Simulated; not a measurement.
# TlSr2F6Bi, PBE: a self-consistent calculation at fixed positions

Program: an electronic-structure code (development build), plane waves with its own PAW datasets. The cell is a known structure type with other elements put in, then strained and with its atoms displaced. It was generated, and needn't be a real material.

## Input

Lengths are in Å, energies in eV and positions fractional. Keys for the starting density, mixing and convergence are left out.

```yaml
crystal:
  lattice:
    - [0.009182, 4.722937, 4.780226]
    - [4.694104, 0.055551, 4.733857]
    - [4.683997, 4.666462, 0.065658]
  atoms:
    - { symbol: Tl, position: [0.485595, 0.527626, 0.500417] }
    - { symbol: Sr, position: [0.225485, 0.248301, 0.282003] }
    - { symbol: Sr, position: [0.78049, 0.73481, 0.793935] }
    - { symbol: F, position: [0.732313, 0.254699, 0.2473] }
    - { symbol: F, position: [0.192178, 0.785502, 0.206069] }
    - { symbol: F, position: [0.164936, 0.845366, 0.751995] }
    - { symbol: F, position: [0.773651, 0.195326, 0.781715] }
    - { symbol: F, position: [0.261705, 0.199537, 0.754761] }
    - { symbol: F, position: [0.7971, 0.756275, 0.208156] }
    - { symbol: Bi, position: [0.007969, 0.938991, 0.009579] }
kpoints:
  mp_grid: { grid: [4, 4, 4], shift: [0.5, 0.5, 0.5] }
magnetization:
  spin_polarized: false
scf:
  occupations: { method: fermi_dirac }
  lower_state_search: "off"
hamiltonian:
  pseudopotentials: { kind: paw }
  xc: pbe
basis:
  ecutwfc: 420
```

## Result

- Free energy: -35777.4827 eV per cell, -3577.7483 eV per atom (its zero depends on the PAW datasets)
- Energy extrapolated to zero smearing: -35777.4150 eV per cell
- Valence electrons: 90
- k-points at the start of the run: 32
- Spin: not polarised

Electrons near each atom are the smooth valence density's integral over a sphere (radii in Å: Tl 1.40, Sr 1.40, F 0.96, Bi 1.40). The spheres may overlap, only waves up to 11 Å⁻¹ are summed, and the values aren't ionic charges.

| Atom | Electrons |
|---|---|
| Tl 1 | 11.22 |
| Sr 2 | 7.89 |
| Sr 3 | 7.89 |
| F 4 | 6.64 |
| F 5 | 6.87 |
| F 6 | 6.95 |
| F 7 | 6.71 |
| F 8 | 6.65 |
| F 9 | 6.83 |
| Bi 10 | 14.35 |

Long-wave Fourier components of the smooth valence density, as its integral over the cell times exp(-iG·r), in electrons:

| h k l | d, Å | Re | Im |
|---|---|---|---|
| 1 1 1 | 5.467 | 4.28 | 5.16 |
| 1 0 0 | 5.453 | 11.2 | -0.60 |
| 0 1 0 | 5.382 | 9.42 | 5.28 |
| 0 0 1 | 5.367 | 7.12 | -0.41 |
| 1 1 0 | 4.723 | 20.1 | 5.11 |
| 0 1 1 | 4.684 | 20.4 | 12.3 |
| 1 0 1 | 4.666 | 21.6 | 4.50 |
| 2 1 1 | 3.360 | 15.7 | 1.71 |
| 1 2 1 | 3.333 | 14.5 | 5.48 |
| 1 0 -1 | 3.319 | 16.4 | 3.66 |
| 1 -1 0 | 3.306 | 18.0 | -12.2 |
| 1 1 2 | 3.305 | 14.8 | -3.70 |
| 0 1 -1 | 3.280 | 14.4 | 1.26 |
| 2 2 1 | 2.865 | 1.31 | 5.57 |

This state isn't known to be the ground state.
